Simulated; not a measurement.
# Li2Sm2O4, r2SCAN: a self-consistent calculation at fixed positions

Program: an electronic-structure code (development build), plane waves with its own PAW datasets. The cell is a known structure type with other elements put in, at an estimated volume. It was generated, and needn't be a real material.

## Input

Lengths are in Å, energies in eV and positions fractional. Keys for the starting density, mixing and convergence are left out.

```yaml
crystal:
  lattice:
    - [0.0, 4.52847736, 0.0]
    - [4.52847736, 0.0, 0.0]
    - [2.26423918, 2.26423918, -5.22516687]
  atoms:
    - { symbol: Li, position: [0.5, 0.5, 0.0] }
    - { symbol: Li, position: [0.25, 0.75, 0.5] }
    - { symbol: Sm, position: [0.0, 0.0, 0.0], spin: 5.0 }
    - { symbol: Sm, position: [0.75, 0.25, 0.5], spin: 5.0 }
    - { symbol: O, position: [0.2234, 0.2234, 0.5532] }
    - { symbol: O, position: [0.9734, 0.4734, 0.0532] }
    - { symbol: O, position: [0.5266, 0.0266, 0.9468] }
    - { symbol: O, position: [0.7766, 0.7766, 0.4468] }
kpoints:
  mp_grid: { grid: [4, 4, 4], shift: [0.0, 0.0, 0.5] }
magnetization:
  spin_polarized: true
scf:
  occupations: { method: fermi_dirac, width: 0.1151 }
hamiltonian:
  pseudopotentials: { kind: paw }
  xc: r2scan
basis:
  ecutwfc: 500
```

## Result

- Free energy: -19213.1723 eV per cell, -2401.6465 eV per atom (its zero depends on the PAW datasets)
- Energy extrapolated to zero smearing: -19213.1656 eV per cell
- Valence electrons: 62
- k-points at the start of the run: 32 (the crystal's symmetry wasn't imposed)
- Spin: collinear
- Total spin moment of the cell: about 10.0 μB

Electrons near each atom are the smooth valence density's integral over a sphere (radii in Å: Li 1.40, Sm 1.40, O 0.95). The spheres may overlap, only waves up to 11 Å⁻¹ are summed, and the values aren't ionic charges. The spin moments are the program's own, from other spheres that don't overlap.

| Atom | Electrons | Spin moment, μB |
|---|---|---|
| Li 1 | 2.67 | 0.00 |
| Li 2 | 2.66 | 0.00 |
| Sm 3 | 13.87 | 4.90 |
| Sm 4 | 13.87 | 4.90 |
| O 5 | 5.72 | -0.05 |
| O 6 | 5.72 | -0.06 |
| O 7 | 5.72 | -0.06 |
| O 8 | 5.72 | -0.06 |

Long-wave Fourier components of the smooth valence density, as the integral over the cell of the density times exp(-iG·r), in electrons:

| h k l | d, Å | Re | Im |
|---|---|---|---|
| 0 1 1 | 4.155 | 10.8 | 10.8 |
| 1 0 1 | 4.155 | 10.8 | -10.8 |
| 0 1 0 | 4.155 | 10.8 | -10.8 |
| 1 0 0 | 4.155 | 10.8 | 10.8 |
| 0 1 2 | 2.761 | 2.03 | -2.03 |
| 1 0 2 | 2.761 | 2.04 | 2.03 |
| 0 1 -1 | 2.761 | 2.03 | 2.03 |
| 1 0 -1 | 2.761 | 2.04 | -2.03 |
| 1 1 2 | 2.730 | 3.05 | 0.00 |
| 1 -1 1 | 2.730 | 3.05 | 0.00 |
| 1 -1 -1 | 2.730 | 3.05 | 0.00 |
| 1 1 0 | 2.730 | 3.05 | 0.00 |
| 0 0 2 | 2.613 | 31.5 | -0.01 |
| 0 2 1 | 2.264 | 30.0 | 0.00 |

This state isn't known to be the ground state. An open f shell has many self-consistent states, and a run often ends in a higher one.
